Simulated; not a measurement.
# Ba2CoO6W, r2SCAN: a self-consistent calculation at fixed positions

Program: an electronic-structure code (development build), plane waves with its own PAW datasets. The cell is a slab in vacuum. It was generated, and needn't be a real material.

## Input

Lengths are in Å, energies in eV and positions fractional. Keys for the starting density, mixing and convergence are left out.

```yaml
crystal:
  lattice:
    - [5.565466, 0.0, 0.0]
    - [2.465082, 4.954657, 0.0]
    - [0.0, 0.0, 15.726267]
  atoms:
    - { symbol: Ba, position: [0.501508, 0.554297, 0.269809] }
    - { symbol: Ba, position: [0.891433, 0.85889, 0.110947] }
    - { symbol: Co, position: [0.229963, 0.198085, 0.183821] }
    - { symbol: O, position: [0.537923, 0.037064, 0.263995] }
    - { symbol: O, position: [0.36678, 0.360923, 0.110094] }
    - { symbol: O, position: [0.861889, 0.398763, 0.106971] }
    - { symbol: O, position: [0.011705, 0.039062, 0.272432] }
    - { symbol: O, position: [0.044321, 0.554091, 0.258876] }
    - { symbol: O, position: [0.35574, 0.874797, 0.099578] }
    - { symbol: W, position: [0.523964, 0.531269, 0.035576] }
kpoints:
  mp_grid: { grid: [4, 4, 1], shift: [0.0, 0.0, 0.0] }
magnetization:
  spin_polarized: false
scf:
  occupations: { method: fermi_dirac }
  lower_state_search: "off"
hamiltonian:
  pseudopotentials: { kind: paw }
  xc: r2scan
basis:
  ecutwfc: 500
```

## Result

- Free energy: -30863.8237 eV per cell, -3086.3824 eV per atom (its zero depends on the PAW datasets)
- Energy extrapolated to zero smearing: -30863.6575 eV per cell
- Valence electrons: 87
- k-points at the start of the run: 10
- Spin: not polarised

Electrons near each atom are the smooth valence density's integral over a sphere (radii in Å: Ba 1.40, Co 1.39, O 0.95, W 1.40). The spheres may overlap, only waves up to 11 Å⁻¹ are summed, and the values aren't ionic charges.

| Atom | Electrons |
|---|---|
| Ba 1 | 7.35 |
| Ba 2 | 7.38 |
| Co 3 | 16.83 |
| O 4 | 5.45 |
| O 5 | 5.70 |
| O 6 | 5.60 |
| O 7 | 5.36 |
| O 8 | 5.45 |
| O 9 | 5.65 |
| W 10 | 12.42 |

Long-wave Fourier components of the smooth valence density, as its integral over the cell times exp(-iG·r), in electrons:

| h k l | d, Å | Re | Im |
|---|---|---|---|
| 0 0 1 | 15.726 | 38.4 | -62.7 |
| 0 0 2 | 7.863 | -19.4 | -36.8 |
| 0 0 3 | 5.242 | -8.80 | -0.49 |
| 1 0 0 | 4.983 | -7.98 | -13.9 |
| 0 1 0 | 4.955 | -6.08 | -9.38 |
| 1 0 1 | 4.750 | -21.8 | -4.55 |
| 1 0 -1 | 4.750 | 5.23 | -4.95 |
| 0 1 1 | 4.726 | -18.6 | -4.32 |
| 0 1 -1 | 4.726 | 2.01 | -1.08 |
| 1 1 0 | 4.718 | -2.43 | -7.41 |
| 1 1 1 | 4.519 | -0.95 | 3.09 |
| 1 1 -1 | 4.519 | 6.89 | -14.6 |
| 1 0 2 | 4.209 | -19.7 | 12.3 |
| 1 0 -2 | 4.209 | 0.46 | 9.10 |

This state isn't known to be the ground state.
